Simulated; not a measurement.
# DyGe6Mn6, PBE: a self-consistent calculation at fixed positions

Program: an electronic-structure code (development build), plane waves with its own PAW datasets. The cell matches entry 1006149 of the Crystallography Open Database, at 0.984 times its volume per atom.

## Input

Lengths are in Å, energies in eV and positions fractional. Keys for the starting density, mixing and convergence are left out.

```yaml
crystal:
  lattice:
    - [2.599173, 4.501896, 0.0]
    - [-2.599173, 4.501896, 0.0]
    - [0.0, 0.0, 8.122016]
  atoms:
    - { symbol: Dy, position: [0.0, 0.0, 0.0] }
    - { symbol: Ge, position: [0.3333, 0.3334, 0.5] }
    - { symbol: Ge, position: [0.6666, 0.6667, 0.5] }
    - { symbol: Ge, position: [0.3333, 0.3334, 0.0] }
    - { symbol: Ge, position: [0.6666, 0.6667, 0.0] }
    - { symbol: Ge, position: [0.0, 0.0, 0.3454] }
    - { symbol: Ge, position: [0.0, 0.0, 0.6546] }
    - { symbol: Mn, position: [0.5, 0.5, 0.2501] }
    - { symbol: Mn, position: [0.5, 0.0, 0.2501] }
    - { symbol: Mn, position: [0.0, 0.5, 0.2501] }
    - { symbol: Mn, position: [0.0, 0.5, 0.7499] }
    - { symbol: Mn, position: [0.5, 0.0, 0.7499] }
    - { symbol: Mn, position: [0.5, 0.5, 0.7499] }
kpoints:
  mp_grid: { grid: [4, 4, 3], shift: [0.0, 0.0, 0.0] }
magnetization:
  spin_polarized: false
scf:
  occupations: { method: fermi_dirac }
  lower_state_search: "off"
hamiltonian:
  pseudopotentials: { kind: paw }
  xc: pbe
basis:
  ecutwfc: 420
```

## Result

- Free energy: -59766.9709 eV per cell, -4597.4593 eV per atom (its zero depends on the PAW datasets)
- Energy extrapolated to zero smearing: -59766.2993 eV per cell
- Valence electrons: 194
- k-points at the start of the run: 14
- Spin: not polarised

Electrons near each atom are the smooth valence density's integral over a sphere (radii in Å: Dy 1.40, Ge 1.40, Mn 1.40). The spheres may overlap, only waves up to 11 Å⁻¹ are summed, and the values aren't ionic charges.

| Atom | Electrons |
|---|---|
| Dy 1 | 18.04 |
| Ge 2 | 13.14 |
| Ge 3 | 13.14 |
| Ge 4 | 13.27 |
| Ge 5 | 13.27 |
| Ge 6 | 13.05 |
| Ge 7 | 13.05 |
| Mn 8 | 14.81 |
| Mn 9 | 14.81 |
| Mn 10 | 14.81 |
| Mn 11 | 14.81 |
| Mn 12 | 14.81 |
| Mn 13 | 14.81 |

Long-wave Fourier components of the smooth valence density, as its integral over the cell times exp(-iG·r), in electrons:

| h k l | d, Å | Re | Im |
|---|---|---|---|
| 0 0 1 | 8.122 | 3.65 | 0.00 |
| 0 1 0 | 4.502 | -9.28 | 0.01 |
| 1 0 0 | 4.502 | -9.28 | -0.01 |
| 1 1 0 | 4.502 | -9.27 | 0.00 |
| 0 0 2 | 4.061 | -21.2 | 0.00 |
| 0 1 1 | 3.938 | 2.48 | 0.00 |
| 0 1 -1 | 3.938 | 2.48 | 0.00 |
| 1 0 1 | 3.938 | 2.48 | 0.00 |
| 1 0 -1 | 3.938 | 2.48 | 0.00 |
| 1 1 1 | 3.938 | 2.48 | 0.00 |
| 1 1 -1 | 3.938 | 2.48 | 0.00 |
| 0 1 2 | 3.015 | 7.21 | 0.01 |
| 0 1 -2 | 3.015 | 7.21 | 0.01 |
| 1 0 2 | 3.015 | 7.21 | -0.01 |

This state isn't known to be the ground state.
